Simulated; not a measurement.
# Ti2Zr2Si2, BLYP with spin-orbit coupling: a self-consistent calculation at fixed positions

Program: an electronic-structure code (development build), plane waves with its own PAW datasets. The cell is a known structure type with other elements put in, then strained and with its atoms displaced. It was generated, and needn't be a real material.

## Input

Lengths are in Å, energies in eV and positions fractional. Keys for the starting density, mixing and convergence are left out.

```yaml
crystal:
  lattice:
    - [3.873417, 0.020487, 0.034535]
    - [0.020487, 3.798872, -0.01247]
    - [0.065212, -0.023547, 7.335691]
  atoms:
    - { symbol: Ti, position: [0.793953, 0.264404, 0.006665], spin: 1, spin_axis: [0.00889, -0.00321, 0.99996] }
    - { symbol: Ti, position: [0.27053, 0.757981, 0.993235], spin: 1, spin_axis: [0.00889, -0.00321, 0.99996] }
    - { symbol: Zr, position: [0.253906, 0.240035, 0.651452] }
    - { symbol: Zr, position: [0.764162, 0.735117, 0.336129] }
    - { symbol: Si, position: [0.227689, 0.260284, 0.234692] }
    - { symbol: Si, position: [0.814106, 0.752116, 0.754239] }
kpoints:
  mp_grid: { grid: [5, 5, 3], shift: [0.0, 0.5, 0.5] }
magnetization:
  noncollinear: true
  spin_orbit: true
scf:
  occupations: { method: fermi_dirac }
hamiltonian:
  pseudopotentials: { kind: paw_fr }
  xc: blyp
basis:
  ecutwfc: 420
```

## Result

- Free energy: -14688.7065 eV per cell, -2448.1177 eV per atom (its zero depends on the PAW datasets)
- Energy extrapolated to zero smearing: -14688.6216 eV per cell
- Valence electrons: 56
- k-points at the start of the run: 75
- Spin: spinor wavefunctions, with every site's spin moment under 0.01 μB

Electrons near each atom are the smooth valence density's integral over a sphere (radii in Å: Ti 1.40, Zr 1.40, Si 1.40). The spheres may overlap, only waves up to 11 Å⁻¹ are summed, and the values aren't ionic charges.

| Atom | Electrons |
|---|---|
| Ti 1 | 11.24 |
| Ti 2 | 11.20 |
| Zr 3 | 10.01 |
| Zr 4 | 10.02 |
| Si 5 | 3.76 |
| Si 6 | 3.69 |

Long-wave Fourier components of the smooth valence density, as its integral over the cell times exp(-iG·r), in electrons:

| h k l | d, Å | Re | Im |
|---|---|---|---|
| 0 0 1 | 7.335 | 10.7 | -0.43 |
| 1 0 0 | 3.873 | 2.92 | -0.43 |
| 0 1 0 | 3.799 | -0.70 | 0.00 |
| 0 0 2 | 3.667 | 7.53 | -0.71 |
| 1 0 1 | 3.450 | 10.1 | -0.28 |
| 1 0 -1 | 3.400 | -8.04 | 0.49 |
| 0 1 -1 | 3.382 | -7.75 | -0.71 |
| 0 1 1 | 3.364 | 7.22 | 1.43 |
| 1 1 0 | 2.727 | 0.84 | -3.58 |
| 1 -1 0 | 2.697 | -1.48 | 0.24 |
| 1 0 2 | 2.687 | -8.05 | -0.62 |
| 0 1 -2 | 2.647 | 10.3 | -0.08 |
| 1 0 -2 | 2.639 | 8.51 | -1.11 |
| 0 1 2 | 2.630 | -10.4 | -1.33 |

This state isn't known to be the ground state.
